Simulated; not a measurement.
# I6PdRb2, BLYP: a self-consistent calculation at fixed positions

Program: an electronic-structure code (development build), plane waves with its own PAW datasets. The cell is strained, with displaced atoms. It was generated, and needn't be a real material.

## Input

Lengths are in Å, energies in eV and positions fractional. Keys for the starting density, mixing and convergence are left out.

```yaml
crystal:
  lattice:
    - [-0.115565, 5.431133, 5.658545]
    - [5.615218, -0.163646, 5.706626]
    - [5.526415, 5.39041, -0.074842]
  atoms:
    - { symbol: I, position: [0.770288, 0.21503, 0.227457] }
    - { symbol: I, position: [0.271087, 0.764701, 0.198358] }
    - { symbol: I, position: [0.193655, 0.744799, 0.811529] }
    - { symbol: I, position: [0.73672, 0.239918, 0.74595] }
    - { symbol: I, position: [0.329931, 0.219163, 0.72947] }
    - { symbol: I, position: [0.790165, 0.77041, 0.195815] }
    - { symbol: Pd, position: [0.009852, 0.969741, 0.001916] }
    - { symbol: Rb, position: [0.249282, 0.227179, 0.25951] }
    - { symbol: Rb, position: [0.720207, 0.792952, 0.736422] }
kpoints:
  mp_grid: { grid: [3, 3, 3], shift: [0.5, 0.0, 0.5] }
magnetization:
  spin_polarized: false
scf:
  occupations: { method: fermi_dirac }
  lower_state_search: "off"
hamiltonian:
  pseudopotentials: { kind: paw }
  xc: blyp
basis:
  ecutwfc: 420
```

## Result

- Free energy: -58735.5022 eV per cell, -6526.1669 eV per atom (its zero depends on the PAW datasets)
- Energy extrapolated to zero smearing: -58735.4444 eV per cell
- Valence electrons: 138
- k-points at the start of the run: 14
- Spin: not polarised

Electrons near each atom are the smooth valence density's integral over a sphere (radii in Å: I 1.40, Pd 1.40, Rb 1.40). The spheres may overlap, only waves up to 11 Å⁻¹ are summed, and the values aren't ionic charges.

| Atom | Electrons |
|---|---|
| I 1 | 15.13 |
| I 2 | 15.15 |
| I 3 | 15.26 |
| I 4 | 15.07 |
| I 5 | 15.09 |
| I 6 | 15.21 |
| Pd 7 | 17.66 |
| Rb 8 | 7.43 |
| Rb 9 | 7.45 |

Long-wave Fourier components of the smooth valence density, as its integral over the cell times exp(-iG·r), in electrons:

| h k l | d, Å | Re | Im |
|---|---|---|---|
| 0 1 0 | 6.597 | 28.9 | 3.22 |
| 1 0 0 | 6.521 | 15.2 | 1.14 |
| 0 0 1 | 6.455 | 30.3 | 0.39 |
| 1 1 1 | 6.341 | 15.7 | 2.18 |
| 1 1 0 | 5.719 | 30.8 | 17.0 |
| 0 1 1 | 5.626 | 30.8 | 15.5 |
| 1 0 1 | 5.489 | 30.0 | -11.1 |
| 1 0 -1 | 4.021 | 6.75 | 4.75 |
| 0 1 -1 | 4.004 | 0.54 | 17.3 |
| 1 -1 0 | 4.003 | -2.74 | -10.7 |
| 1 2 1 | 4.000 | 0.01 | 2.96 |
| 2 1 1 | 3.917 | 2.47 | 16.4 |
| 1 1 2 | 3.858 | 2.26 | -2.28 |
| 1 2 0 | 3.459 | 9.56 | 4.71 |

This state isn't known to be the ground state.
